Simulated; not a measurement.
# YNi, PBE: a self-consistent calculation at fixed positions

Program: an electronic-structure code (development build), plane waves with its own PAW datasets. The cell is a crystal's, with a point defect. It was generated, and needn't be a real material.

## Input

Lengths are in Å, energies in eV and positions fractional. Keys for the starting density, mixing and convergence are left out.

```yaml
crystal:
  lattice:
    - [-0.052757, 3.249945, 3.226062]
    - [3.192679, 0.065802, 3.107503]
    - [3.308021, 3.246729, -0.049541]
  atoms:
    - { symbol: "Y", position: [0.57996, 0.468954, 0.460476] }
    - { symbol: Ni, position: [0.286447, 0.250359, 0.322174] }
kpoints:
  mp_grid: { grid: [5, 5, 5], shift: [0.5, 0.5, 0.5] }
magnetization:
  spin_polarized: true
  magnetic_field: -19.51
scf:
  occupations: { method: fermi_dirac }
hamiltonian:
  pseudopotentials: { kind: paw }
  xc: pbe
basis:
  ecutwfc: 420
```

## Result

- Free energy: -9687.0108 eV per cell, -4843.5054 eV per atom (its zero depends on the PAW datasets)
- Energy extrapolated to zero smearing: -9686.9728 eV per cell
- Valence electrons: 29
- k-points at the start of the run: 63
- Spin: collinear, with every site's spin moment under 0.01 μB

Electrons near each atom are the smooth valence density's integral over a sphere (radii in Å: Y 1.40, Ni 1.38). The spheres may overlap, only waves up to 11 Å⁻¹ are summed, and the values aren't ionic charges.

| Atom | Electrons |
|---|---|
| Y 1 | 8.83 |
| Ni 2 | 17.45 |

Long-wave Fourier components of the smooth valence density, as its integral over the cell times exp(-iG·r), in electrons:

| h k l | d, Å | Re | Im |
|---|---|---|---|
| 1 0 0 | 3.793 | -9.10 | -11.5 |
| 0 0 1 | 3.786 | -12.9 | -15.1 |
| 1 1 1 | 3.711 | 3.17 | 11.9 |
| 0 1 0 | 3.611 | -6.13 | -16.0 |
| 0 1 1 | 3.273 | -7.55 | 8.70 |
| 1 0 1 | 3.214 | -5.45 | 7.49 |
| 1 1 0 | 3.188 | -8.33 | 1.54 |
| 1 0 -1 | 2.346 | 14.4 | -0.03 |
| 1 1 2 | 2.317 | 8.61 | -9.94 |
| 2 1 1 | 2.289 | 10.1 | -11.1 |
| 1 -1 0 | 2.271 | 14.1 | -4.96 |
| 0 1 -1 | 2.239 | 14.0 | 4.82 |
| 1 2 1 | 2.226 | 12.3 | -6.75 |
| 0 1 2 | 2.002 | 6.10 | 4.52 |

This state isn't known to be the ground state.
